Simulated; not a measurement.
# Ir2O6Bi2, r2SCAN +U: a self-consistent calculation at fixed positions

Program: an electronic-structure code (development build), plane waves with its own PAW datasets. The cell is a known structure type with other elements put in, at an estimated volume. It was generated, and needn't be a real material.

## Input

Lengths are in Å, energies in eV and positions fractional. Keys for the starting density, mixing and convergence are left out.

```yaml
crystal:
  lattice:
    - [4.05164351, 0.0, 0.0]
    - [0.0, 4.05164351, 0.0]
    - [0.0, 0.0, 8.10328701]
  atoms:
    - { symbol: Ir, position: [0.0, 0.0, 0.0], spin: 4.0 }
    - { symbol: Ir, position: [0.0, 0.0, 0.5], spin: 4.0 }
    - { symbol: O, position: [0.5, 0.0, 0.0] }
    - { symbol: O, position: [0.5, 0.0, 0.5] }
    - { symbol: O, position: [0.0, 0.5, 0.0] }
    - { symbol: O, position: [0.0, 0.5, 0.5] }
    - { symbol: O, position: [0.0, 0.0, 0.25] }
    - { symbol: O, position: [0.0, 0.0, 0.75] }
    - { symbol: Bi, position: [0.5, 0.5, 0.25] }
    - { symbol: Bi, position: [0.5, 0.5, 0.75] }
kpoints:
  mp_grid: { grid: [5, 5, 3], shift: [0.5, 0.5, 0.0] }
magnetization:
  spin_polarized: true
scf:
  occupations: { method: fermi_dirac, width: 0.0143 }
hamiltonian:
  pseudopotentials: { kind: paw }
  xc: r2scan
  hubbard:
    projectors: all-electron-ortho-atomic
    sites: [{ species: Ir, l: d, u_eff: 2.2 }]
basis:
  ecutwfc: 500
```

## Result

- Free energy: -52118.2051 eV per cell, -5211.8205 eV per atom (its zero depends on the PAW datasets)
- Energy extrapolated to zero smearing: -52118.2038 eV per cell
- Valence electrons: 100
- k-points at the start of the run: 12
- Spin: collinear, with every site's spin moment under 0.01 μB

Electrons near each atom are the smooth valence density's integral over a sphere (radii in Å: Ir 1.40, O 0.95, Bi 1.40). The spheres may overlap, only waves up to 11 Å⁻¹ are summed, and the values aren't ionic charges.

| Atom | Electrons |
|---|---|
| Ir 1 | 16.37 |
| Ir 2 | 16.37 |
| O 3 | 5.68 |
| O 4 | 5.68 |
| O 5 | 5.68 |
| O 6 | 5.68 |
| O 7 | 5.68 |
| O 8 | 5.68 |
| Bi 9 | 12.33 |
| Bi 10 | 12.33 |

Long-wave Fourier components of the smooth valence density, as its integral over the cell times exp(-iG·r), in electrons:

| h k l | d, Å | Re | Im |
|---|---|---|---|
| 0 1 0 | 4.052 | 15.0 | 0.00 |
| 1 0 0 | 4.052 | 15.0 | 0.00 |
| 0 0 2 | 4.052 | 15.0 | 0.00 |
| 1 1 0 | 2.865 | 24.9 | 0.00 |
| 1 -1 0 | 2.865 | 24.9 | 0.00 |
| 0 1 2 | 2.865 | 24.9 | 0.00 |
| 0 1 -2 | 2.865 | 24.9 | 0.00 |
| 1 0 2 | 2.865 | 24.9 | 0.00 |
| 1 0 -2 | 2.865 | 24.9 | 0.00 |
| 1 1 2 | 2.339 | -18.5 | 0.00 |
| 1 1 -2 | 2.339 | -18.5 | 0.00 |
| 1 -1 2 | 2.339 | -18.5 | 0.00 |
| 1 -1 -2 | 2.339 | -18.5 | 0.00 |
| 0 2 0 | 2.026 | 39.1 | 0.00 |

This state isn't known to be the ground state.
